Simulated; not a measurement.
# Bi3F6, a composed functional: a self-consistent calculation at fixed positions

Program: an electronic-structure code (development build), plane waves with its own PAW datasets. The cell is a known structure type with other elements put in, at an estimated volume, with no exact symmetry. It was generated, and needn't be a real material.

## Input

Lengths are in Å, energies in eV and positions fractional. Keys for the starting density, mixing and convergence are left out.

```yaml
crystal:
  lattice:
    - [5.94881912, 0.04871554, 0.10396115]
    - [-2.93222111, 4.99919298, 0.06475278]
    - [0.11498277, 0.14908285, 6.37614068]
  atoms:
    - { symbol: Bi, position: [0.451375, 0.010092, 0.347701] }
    - { symbol: Bi, position: [0.002396, 0.470858, 0.6769] }
    - { symbol: Bi, position: [0.540204, 0.541982, 0.005553] }
    - { symbol: F, position: [0.417262, 0.279915, 0.210866] }
    - { symbol: F, position: [0.736958, 0.12431, 0.559301] }
    - { symbol: F, position: [0.832579, 0.580471, 0.859842] }
    - { symbol: F, position: [0.222848, 0.403521, 0.794915] }
    - { symbol: F, position: [0.168441, 0.734763, 0.454029] }
    - { symbol: F, position: [0.605168, 0.876179, 0.129158] }
kpoints:
  mp_grid: { grid: [4, 4, 3], shift: [0.0, 0.0, 0.5] }
magnetization:
  spin_polarized: false
scf:
  occupations: { method: cold, width: 0.0298 }
  lower_state_search: "off"
hamiltonian:
  pseudopotentials: { kind: paw }
  xc: { exchange: { slater: 0.26, rpbe: 0.74 }, correlation: pbe }
basis:
  ecutwfc: 420
```

## Result

- Free energy: -41705.7243 eV per cell, -4633.9694 eV per atom (its zero depends on the PAW datasets)
- Energy extrapolated to zero smearing: -41705.7247 eV per cell
- Valence electrons: 87
- k-points at the start of the run: 26
- Spin: not polarised

Electrons near each atom are the smooth valence density's integral over a sphere (radii in Å: Bi 1.40, F 0.96). The spheres may overlap, only waves up to 11 Å⁻¹ are summed, and the values aren't ionic charges.

| Atom | Electrons |
|---|---|
| Bi 1 | 13.95 |
| Bi 2 | 14.21 |
| Bi 3 | 13.77 |
| F 4 | 7.02 |
| F 5 | 6.82 |
| F 6 | 7.02 |
| F 7 | 6.98 |
| F 8 | 7.07 |
| F 9 | 6.85 |

Long-wave Fourier components of the smooth valence density, as its integral over the cell times exp(-iG·r), in electrons:

| h k l | d, Å | Re | Im |
|---|---|---|---|
| 0 0 1 | 6.368 | -0.49 | 1.32 |
| 1 0 0 | 5.150 | -14.5 | 0.13 |
| 1 -1 0 | 5.081 | -15.3 | 0.66 |
| 0 1 0 | 5.019 | -14.3 | -0.31 |
| 1 0 1 | 4.114 | -18.0 | 35.4 |
| 0 1 1 | 4.033 | -13.7 | -21.3 |
| 1 -1 1 | 3.985 | 22.7 | -1.70 |
| 1 -1 -1 | 3.959 | 37.7 | 3.14 |
| 1 0 -1 | 3.903 | -8.91 | -20.4 |
| 0 1 -1 | 3.856 | -19.1 | 29.7 |
| 0 0 2 | 3.184 | -1.72 | 0.04 |
| 2 -1 0 | 2.973 | -14.6 | 0.17 |
| 1 1 0 | 2.935 | -16.0 | 5.80 |
| 1 -2 0 | 2.897 | -14.8 | 7.05 |

This state isn't known to be the ground state.
